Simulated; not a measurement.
# CPr3In, a composed functional: a self-consistent calculation at fixed positions

Program: an electronic-structure code (development build), plane waves with its own PAW datasets. The cell is a known structure type with other elements put in, then strained and with its atoms displaced. It was generated, and needn't be a real material.

## Input

Lengths are in Å, energies in eV and positions fractional. Keys for the starting density, mixing and convergence are left out.

```yaml
crystal:
  lattice:
    - [5.09303, 0.021393, 0.004822]
    - [0.021393, 5.067197, 0.005091]
    - [0.004822, 0.005091, 5.096783]
  atoms:
    - { symbol: C, position: [0.483287, 0.503936, 0.502807] }
    - { symbol: Pr, position: [0.465102, 0.516898, 0.959764] }
    - { symbol: Pr, position: [0.00702, 0.517575, 0.496195] }
    - { symbol: Pr, position: [0.535678, 0.006412, 0.506913] }
    - { symbol: In, position: [0.026865, 0.987238, 0.017774] }
kpoints:
  mp_grid: { grid: [4, 4, 4], shift: [0.0, 0.5, 0.0] }
magnetization:
  spin_polarized: false
scf:
  occupations: { method: fermi_dirac }
  lower_state_search: "off"
hamiltonian:
  pseudopotentials: { kind: paw }
  xc: { exchange: { slater: 0.7, rpbe: 0.3 }, correlation: lyp }
basis:
  ecutwfc: 420
```

## Result

- Free energy: -25971.1563 eV per cell, -5194.2313 eV per atom (its zero depends on the PAW datasets)
- Energy extrapolated to zero smearing: -25970.5753 eV per cell
- Valence electrons: 56
- k-points at the start of the run: 32
- Spin: not polarised

Electrons near each atom are the smooth valence density's integral over a sphere (radii in Å: C 1.06, Pr 1.40, In 1.40). The spheres may overlap, only waves up to 11 Å⁻¹ are summed, and the values aren't ionic charges.

| Atom | Electrons |
|---|---|
| C 1 | 3.68 |
| Pr 2 | 10.51 |
| Pr 3 | 10.48 |
| Pr 4 | 10.46 |
| In 5 | 11.49 |

Long-wave Fourier components of the smooth valence density, as its integral over the cell times exp(-iG·r), in electrons:

| h k l | d, Å | Re | Im |
|---|---|---|---|
| 0 0 1 | 5.097 | -2.58 | 1.44 |
| 1 0 0 | 5.093 | -1.92 | -2.54 |
| 0 1 0 | 5.067 | -2.15 | 2.59 |
| 1 1 0 | 3.607 | 4.95 | 3.15 |
| 1 0 1 | 3.606 | 4.87 | -7.07 |
| 1 0 -1 | 3.599 | 4.56 | -0.64 |
| 0 1 1 | 3.597 | 4.76 | -1.48 |
| 0 1 -1 | 3.590 | 4.92 | 3.17 |
| 1 -1 0 | 3.577 | 4.16 | 1.25 |
| 1 1 1 | 2.948 | 20.5 | -2.02 |
| 1 1 -1 | 2.941 | 21.0 | -2.99 |
| 1 -1 -1 | 2.928 | 21.0 | -1.53 |
| 1 -1 1 | 2.928 | 19.6 | -0.64 |
| 0 0 2 | 2.548 | 20.4 | 0.33 |

This state isn't known to be the ground state.
